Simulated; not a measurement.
# Zr4Fe4Cl24, a composed functional: a self-consistent calculation at fixed positions

Program: an electronic-structure code (development build), plane waves with its own PAW datasets. The cell is disordered. It was generated, and needn't be a real material.

## Input

Lengths are in Å, energies in eV and positions fractional. Keys for the starting density, mixing and convergence are left out.

```yaml
crystal:
  lattice:
    - [8.452505, -0.803161, -0.247428]
    - [-0.469756, 9.835886, 1.717808]
    - [-1.483709, 0.695811, 10.441471]
  atoms:
    - { symbol: Zr, position: [0.099419, 0.372552, 0.50592] }
    - { symbol: Zr, position: [0.817603, 0.616016, 0.784765] }
    - { symbol: Zr, position: [0.578488, 0.882016, 0.184716] }
    - { symbol: Zr, position: [0.401496, 0.693854, 0.496943] }
    - { symbol: Fe, position: [0.228292, 0.708323, 0.031229] }
    - { symbol: Fe, position: [0.735161, 0.163751, 0.495019] }
    - { symbol: Fe, position: [0.202576, 0.284602, 0.178227] }
    - { symbol: Fe, position: [0.175809, 0.933208, 0.212661] }
    - { symbol: Cl, position: [0.409566, 0.528329, 0.261807] }
    - { symbol: Cl, position: [0.468246, 0.451079, 0.02639] }
    - { symbol: Cl, position: [0.135838, 0.989788, 0.898276] }
    - { symbol: Cl, position: [0.261496, 0.083858, 0.66114] }
    - { symbol: Cl, position: [0.718744, 0.276726, 0.854152] }
    - { symbol: Cl, position: [0.894967, 0.815055, 0.024206] }
    - { symbol: Cl, position: [0.671678, 0.222147, 0.129042] }
    - { symbol: Cl, position: [0.509877, 0.036203, 0.870925] }
    - { symbol: Cl, position: [0.267558, 0.766695, 0.746506] }
    - { symbol: Cl, position: [0.933684, 0.108639, 0.309302] }
    - { symbol: Cl, position: [0.71021, 0.593024, 0.167733] }
    - { symbol: Cl, position: [0.035733, 0.635207, 0.253723] }
    - { symbol: Cl, position: [0.361005, 0.18541, 0.993163] }
    - { symbol: Cl, position: [0.115221, 0.914582, 0.489311] }
    - { symbol: Cl, position: [0.574549, 0.76261, 0.912613] }
    - { symbol: Cl, position: [0.022579, 0.246547, 0.809573] }
    - { symbol: Cl, position: [0.418761, 0.271018, 0.436194] }
    - { symbol: Cl, position: [0.931994, 0.948168, 0.67221] }
    - { symbol: Cl, position: [0.913287, 0.095274, 0.041693] }
    - { symbol: Cl, position: [0.450454, 0.424741, 0.766649] }
    - { symbol: Cl, position: [0.913704, 0.441219, 0.09278] }
    - { symbol: Cl, position: [0.890554, 0.637708, 0.480656] }
    - { symbol: Cl, position: [0.521429, 0.94796, 0.647898] }
    - { symbol: Cl, position: [0.174122, 0.493251, 0.868612] }
kpoints:
  mp_grid: { grid: [2, 2, 2], shift: [0.0, 0.0, 0.5] }
magnetization:
  spin_polarized: false
scf:
  occupations: { method: fermi_dirac }
  lower_state_search: "off"
hamiltonian:
  pseudopotentials: { kind: paw }
  xc: { exchange: r2scan, correlation: pbe }
basis:
  ecutwfc: 500
```

## Result

- Free energy: -60700.7800 eV per cell, -1896.8994 eV per atom (its zero depends on the PAW datasets)
- Energy extrapolated to zero smearing: -60700.2504 eV per cell
- Valence electrons: 280
- k-points at the start of the run: 4
- Spin: not polarised

Electrons near each atom are the smooth valence density's integral over a sphere (radii in Å: Zr 1.40, Fe 1.40, Cl 1.28). The spheres may overlap, only waves up to 11 Å⁻¹ are summed, and the values aren't ionic charges.

| Atom | Electrons |
|---|---|
| Zr 1 | 9.40 |
| Zr 2 | 9.30 |
| Zr 3 | 9.37 |
| Zr 4 | 9.40 |
| Fe 5 | 14.57 |
| Fe 6 | 14.56 |
| Fe 7 | 14.54 |
| Fe 8 | 14.61 |
| Cl 9 | 6.11 |
| Cl 10 | 6.06 |
| Cl 11 | 6.02 |
| Cl 12 | 6.04 |
| Cl 13 | 6.02 |
| Cl 14 | 6.09 |
| Cl 15 | 6.04 |
| Cl 16 | 6.06 |
| Cl 17 | 6.09 |
| Cl 18 | 6.09 |
| Cl 19 | 6.07 |
| Cl 20 | 6.11 |
| Cl 21 | 6.02 |
| Cl 22 | 6.06 |
| Cl 23 | 6.09 |
| Cl 24 | 6.05 |
| Cl 25 | 6.13 |
| Cl 26 | 6.09 |
| Cl 27 | 6.11 |
| Cl 28 | 6.07 |
| Cl 29 | 6.13 |
| Cl 30 | 6.10 |
| Cl 31 | 6.09 |
| Cl 32 | 6.07 |

Long-wave Fourier components of the smooth valence density, as its integral over the cell times exp(-iG·r), in electrons:

| h k l | d, Å | Re | Im |
|---|---|---|---|
| 0 0 1 | 10.148 | 28.4 | -13.8 |
| 0 1 0 | 9.645 | 11.0 | -0.66 |
| 1 0 0 | 8.315 | 11.1 | -27.9 |
| 0 1 1 | 7.922 | -9.81 | 11.9 |
| 1 0 -1 | 6.947 | 9.87 | -1.14 |
| 1 -1 0 | 6.662 | -5.63 | 4.43 |
| 1 -1 -1 | 6.419 | 3.24 | -1.14 |
| 0 1 -1 | 6.326 | -5.03 | 8.94 |
| 1 0 1 | 6.017 | -13.5 | -19.0 |
| 1 1 0 | 5.987 | 14.8 | -1.65 |
| 1 1 1 | 5.232 | -0.82 | -8.06 |
| 1 1 -1 | 5.085 | -2.87 | 2.28 |
| 0 0 2 | 5.074 | 8.67 | -18.4 |
| 1 -1 1 | 4.986 | 8.76 | -16.7 |

This state isn't known to be the ground state.
